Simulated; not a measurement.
# Sc6Ge6Ru4, PBE: a self-consistent calculation at fixed positions

Program: an electronic-structure code (development build), plane waves with its own PAW datasets. The cell is disordered. It was generated, and needn't be a real material.

## Input

Lengths are in Å, energies in eV and positions fractional. Keys for the starting density, mixing and convergence are left out.

```yaml
crystal:
  lattice:
    - [7.245234, -1.23708, -1.209318]
    - [0.840714, 6.383329, 0.695665]
    - [0.716657, -1.469162, 6.121587]
  atoms:
    - { symbol: Sc, position: [0.692025, 0.73573, 0.799699] }
    - { symbol: Sc, position: [0.297542, 0.803213, 0.036399] }
    - { symbol: Ge, position: [0.934914, 0.340992, 0.407566] }
    - { symbol: Ge, position: [0.603719, 0.761752, 0.399158] }
    - { symbol: Ge, position: [0.617683, 0.989007, 0.139522] }
    - { symbol: Ge, position: [0.372991, 0.141914, 0.308204] }
    - { symbol: Ge, position: [0.635808, 0.28179, 0.496293] }
    - { symbol: Ge, position: [0.1114, 0.077092, 0.505501] }
    - { symbol: Sc, position: [0.42484, 0.022302, 0.686468] }
    - { symbol: Sc, position: [0.023454, 0.516791, 0.803029] }
    - { symbol: Sc, position: [0.690343, 0.315377, 0.942722] }
    - { symbol: Sc, position: [0.255387, 0.521576, 0.358192] }
    - { symbol: Ru, position: [0.387806, 0.455511, 0.755946] }
    - { symbol: Ru, position: [0.191172, 0.208103, 0.992169] }
    - { symbol: Ru, position: [0.936974, 0.732323, 0.458875] }
    - { symbol: Ru, position: [0.945003, 0.925162, 0.106479] }
kpoints:
  mp_grid: { grid: [3, 3, 3], shift: [0.5, 0.0, 0.5] }
magnetization:
  spin_polarized: false
scf:
  occupations: { method: fermi_dirac }
  lower_state_search: "off"
hamiltonian:
  pseudopotentials: { kind: paw }
  xc: pbe
basis:
  ecutwfc: 420
```

## Result

- Free energy: -62095.9994 eV per cell, -3881.0000 eV per atom (its zero depends on the PAW datasets)
- Energy extrapolated to zero smearing: -62095.7516 eV per cell
- Valence electrons: 214
- k-points at the start of the run: 14
- Spin: not polarised

Electrons near each atom are the smooth valence density's integral over a sphere (radii in Å: Sc 1.40, Ge 1.40, Ru 1.40). The spheres may overlap, only waves up to 11 Å⁻¹ are summed, and the values aren't ionic charges.

| Atom | Electrons |
|---|---|
| Sc 1 | 9.78 |
| Sc 2 | 9.80 |
| Ge 3 | 13.26 |
| Ge 4 | 13.13 |
| Ge 5 | 13.46 |
| Ge 6 | 13.58 |
| Ge 7 | 13.19 |
| Ge 8 | 13.17 |
| Sc 9 | 9.88 |
| Sc 10 | 9.69 |
| Sc 11 | 9.57 |
| Sc 12 | 9.67 |
| Ru 13 | 15.13 |
| Ru 14 | 15.07 |
| Ru 15 | 15.20 |
| Ru 16 | 15.03 |

Long-wave Fourier components of the smooth valence density, as its integral over the cell times exp(-iG·r), in electrons:

| h k l | d, Å | Re | Im |
|---|---|---|---|
| 1 0 0 | 7.437 | -3.64 | -5.44 |
| 0 1 0 | 6.426 | 13.6 | -11.7 |
| 0 0 1 | 6.297 | -15.9 | -12.8 |
| 1 -1 0 | 5.003 | 13.1 | -6.17 |
| 1 0 -1 | 4.840 | -7.97 | -0.29 |
| 1 0 1 | 4.772 | 0.92 | -16.4 |
| 0 1 -1 | 4.769 | 11.2 | 30.3 |
| 1 1 0 | 4.733 | -24.0 | 5.52 |
| 0 1 1 | 4.268 | 14.8 | -24.2 |
| 1 -1 1 | 4.072 | 7.39 | 15.7 |
| 1 1 -1 | 3.960 | 2.44 | 1.06 |
| 1 -1 -1 | 3.779 | -3.74 | 6.64 |
| 2 0 0 | 3.719 | 8.62 | -6.12 |
| 1 1 1 | 3.628 | 7.70 | 10.8 |

This state isn't known to be the ground state.
